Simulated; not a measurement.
# Nb2Ca2P2, LDA with spin-orbit coupling: a self-consistent calculation at fixed positions

Program: an electronic-structure code (development build), plane waves with its own PAW datasets. The cell is a known structure type with other elements put in, at an estimated volume. It was generated, and needn't be a real material.

## Input

Lengths are in Å, energies in eV and positions fractional. Keys for the starting density, mixing and convergence are left out.

```yaml
crystal:
  lattice:
    - [4.212158, 0.0, 0.0]
    - [0.0, 4.212158, 0.0]
    - [0.0, 0.0, 7.024533]
  atoms:
    - { symbol: Nb, position: [0.0, 0.0, 0.0], spin: 1, spin_axis: [0.0, 0.0, 1.0] }
    - { symbol: Nb, position: [0.5, 0.5, 0.0], spin: 1, spin_axis: [0.0, 0.0, 1.0] }
    - { symbol: Ca, position: [0.5, 0.0, 0.659] }
    - { symbol: Ca, position: [0.0, 0.5, 0.341] }
    - { symbol: P, position: [0.5, 0.0, 0.219] }
    - { symbol: P, position: [0.0, 0.5, 0.781] }
kpoints:
  mp_grid: { grid: [4, 4, 3], shift: [0.0, 0.0, 0.0] }
magnetization:
  noncollinear: true
  spin_orbit: true
scf:
  occupations: { method: fermi_dirac }
hamiltonian:
  pseudopotentials: { kind: paw_fr }
  xc: lda
basis:
  ecutwfc: 420
```

## Result

- Free energy: -13889.0538 eV per cell, -2314.8423 eV per atom (its zero depends on the PAW datasets)
- Energy extrapolated to zero smearing: -13889.0029 eV per cell
- Valence electrons: 56
- k-points at the start of the run: 12
- Spin: spinor wavefunctions, with every site's spin moment under 0.01 μB

Electrons near each atom are the smooth valence density's integral over a sphere (radii in Å: Nb 1.40, Ca 1.40, P 1.39). The spheres may overlap, only waves up to 11 Å⁻¹ are summed, and the values aren't ionic charges.

| Atom | Electrons |
|---|---|
| Nb 1 | 11.49 |
| Nb 2 | 11.49 |
| Ca 3 | 8.54 |
| Ca 4 | 8.54 |
| P 5 | 4.71 |
| P 6 | 4.71 |

Long-wave Fourier components of the smooth valence density, as its integral over the cell times exp(-iG·r), in electrons:

| h k l | d, Å | Re | Im |
|---|---|---|---|
| 0 0 1 | 7.024 | 15.1 | 0.00 |
| 0 1 1 | 3.612 | 0.00 | 5.94 |
| 0 1 -1 | 3.612 | 0.00 | -5.94 |
| 1 0 1 | 3.612 | 0.00 | -5.94 |
| 1 0 -1 | 3.612 | 0.00 | 5.94 |
| 0 0 2 | 3.512 | 6.10 | 0.00 |
| 1 1 0 | 2.978 | -1.33 | 0.00 |
| 1 -1 0 | 2.978 | -1.33 | 0.00 |
| 1 1 1 | 2.742 | 17.3 | 0.00 |
| 1 1 -1 | 2.742 | 17.3 | 0.00 |
| 1 -1 1 | 2.742 | 17.3 | 0.00 |
| 1 -1 -1 | 2.742 | 17.3 | 0.00 |
| 0 1 2 | 2.697 | 0.00 | -10.2 |
| 0 1 -2 | 2.697 | 0.00 | 10.2 |

This state isn't known to be the ground state.
